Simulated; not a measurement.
# Os4P4Li4, PBE: a self-consistent calculation at fixed positions

Program: an electronic-structure code (development build), plane waves with its own PAW datasets. The cell is disordered. It was generated, and needn't be a real material.

## Input

Lengths are in Å, energies in eV and positions fractional. Keys for the starting density, mixing and convergence are left out.

```yaml
crystal:
  lattice:
    - [5.671163, 1.125553, 0.362605]
    - [1.141935, 6.840096, -0.686225]
    - [0.479486, -0.497653, 5.823182]
  atoms:
    - { symbol: Os, position: [0.95873, 0.845593, 0.17163] }
    - { symbol: Os, position: [0.137508, 0.424516, 0.221186] }
    - { symbol: Os, position: [0.611802, 0.661314, 0.370466] }
    - { symbol: Os, position: [0.601326, 0.255703, 0.373] }
    - { symbol: P, position: [0.116928, 0.818751, 0.57093] }
    - { symbol: P, position: [0.853826, 0.357739, 0.682334] }
    - { symbol: P, position: [0.184129, 0.488138, 0.673045] }
    - { symbol: P, position: [0.012034, 0.102539, 0.906959] }
    - { symbol: Li, position: [0.74222, 0.755274, 0.797646] }
    - { symbol: Li, position: [0.524611, 0.167615, 0.851272] }
    - { symbol: Li, position: [0.441229, 0.574822, 0.961331] }
    - { symbol: Li, position: [0.315987, 0.01348, 0.248181] }
kpoints:
  mp_grid: { grid: [4, 3, 3], shift: [0.0, 0.5, 0.0] }
magnetization:
  spin_polarized: false
scf:
  occupations: { method: fermi_dirac }
  lower_state_search: "off"
hamiltonian:
  pseudopotentials: { kind: paw }
  xc: pbe
basis:
  ecutwfc: 420
```

## Result

- Free energy: -49371.8620 eV per cell, -4114.3218 eV per atom (its zero depends on the PAW datasets)
- Energy extrapolated to zero smearing: -49371.6512 eV per cell
- Valence electrons: 96
- k-points at the start of the run: 19
- Spin: not polarised

Electrons near each atom are the smooth valence density's integral over a sphere (radii in Å: Os 1.40, P 1.39, Li 1.40). The spheres may overlap, only waves up to 11 Å⁻¹ are summed, and the values aren't ionic charges.

| Atom | Electrons |
|---|---|
| Os 1 | 14.51 |
| Os 2 | 14.46 |
| Os 3 | 14.41 |
| Os 4 | 14.45 |
| P 5 | 4.42 |
| P 6 | 4.44 |
| P 7 | 4.49 |
| P 8 | 4.39 |
| Li 9 | 2.84 |
| Li 10 | 2.63 |
| Li 11 | 2.88 |
| Li 12 | 2.79 |

Long-wave Fourier components of the smooth valence density, as its integral over the cell times exp(-iG·r), in electrons:

| h k l | d, Å | Re | Im |
|---|---|---|---|
| 0 1 0 | 6.371 | -12.4 | 2.17 |
| 0 0 1 | 5.666 | -8.76 | -31.9 |
| 1 0 0 | 5.330 | 4.65 | 6.34 |
| 1 1 0 | 5.144 | 1.58 | 13.1 |
| 0 1 -1 | 4.810 | 4.60 | -2.67 |
| 1 0 1 | 4.335 | 17.2 | -8.91 |
| 0 1 1 | 3.825 | 9.80 | 7.44 |
| 1 1 1 | 3.825 | 6.09 | 9.36 |
| 1 1 -1 | 3.792 | -12.0 | 2.19 |
| 1 0 -1 | 3.547 | 12.8 | -6.84 |
| 1 -1 0 | 3.494 | 9.29 | -2.87 |
| 1 -1 1 | 3.384 | 2.66 | -2.67 |
| 1 2 0 | 3.339 | 19.1 | 4.56 |
| 0 2 0 | 3.185 | -10.7 | 7.20 |

This state isn't known to be the ground state.
